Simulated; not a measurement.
# B4In2, a composed functional: a self-consistent calculation at fixed positions

Program: an electronic-structure code (development build), plane waves with its own PAW datasets. The cell is a known structure type with other elements put in, then strained and with its atoms displaced. It was generated, and needn't be a real material.

## Input

Lengths are in Å, energies in eV and positions fractional. Keys for the starting density, mixing and convergence are left out.

```yaml
crystal:
  lattice:
    - [0.001804, 3.30162, 3.318239]
    - [3.2698, 0.043054, 3.276989]
    - [3.292877, 3.283446, 0.019978]
  atoms:
    - { symbol: B, position: [0.652722, 0.674639, 0.635377] }
    - { symbol: B, position: [0.165377, 0.510426, 0.687698] }
    - { symbol: B, position: [0.672264, 0.628103, 0.121788] }
    - { symbol: B, position: [0.647265, 0.064882, 0.64634] }
    - { symbol: In, position: [0.941646, 0.024556, 0.972433] }
    - { symbol: In, position: [0.318615, 0.220399, 0.218751] }
kpoints:
  mp_grid: { grid: [3, 3, 3], shift: [0, 0, 0] }
magnetization:
  spin_polarized: false
scf:
  occupations: { method: fermi_dirac }
hamiltonian:
  pseudopotentials: { kind: paw }
  xc:
    exchange: pbe
    correlation: pbe
    exx: { coeff: 0.159, omega: 0.102 }
basis:
  ecutwfc: 420
```

## Result

The hybrid ran on the mesh above. Its free energy and density were then corrected to a 5×5×5 mesh, by adding the change that a PBE run showed between the two meshes.

- Free energy: -11812.8463 eV per cell, -1968.8077 eV per atom (its zero depends on the PAW datasets)
- Valence electrons: 38
- k-points at the start of the run: 14
- Spin: not polarised

Electrons near each atom are the smooth valence density's integral over a sphere (radii in Å: B 1.15, In 1.40). The spheres may overlap, only waves up to 11 Å⁻¹ are summed, and the values aren't ionic charges.

| Atom | Electrons |
|---|---|
| B 1 | 2.64 |
| B 2 | 2.51 |
| B 3 | 2.53 |
| B 4 | 2.70 |
| In 5 | 11.85 |
| In 6 | 11.76 |

Long-wave Fourier components of the smooth valence density, as its integral over the cell times exp(-iG·r), in electrons:

| h k l | d, Å | Re | Im |
|---|---|---|---|
| 1 1 1 | 3.812 | 6.63 | 9.19 |
| 1 0 0 | 3.809 | 2.53 | -1.94 |
| 0 0 1 | 3.781 | 8.87 | -4.00 |
| 0 1 0 | 3.746 | 8.29 | -7.87 |
| 1 1 0 | 3.287 | -2.23 | 3.76 |
| 0 1 1 | 3.280 | 0.16 | -2.74 |
| 1 0 1 | 3.271 | -0.36 | 5.72 |
| 2 1 1 | 2.341 | 9.45 | 1.53 |
| 1 0 -1 | 2.330 | 10.4 | -2.23 |
| 1 1 2 | 2.325 | 10.8 | 4.35 |
| 1 2 1 | 2.314 | 11.4 | 2.62 |
| 1 -1 0 | 2.307 | 10.0 | 0.50 |
| 0 1 -1 | 2.297 | 10.7 | -1.81 |
| 2 1 0 | 1.993 | 7.69 | 6.35 |

This state isn't known to be the ground state.
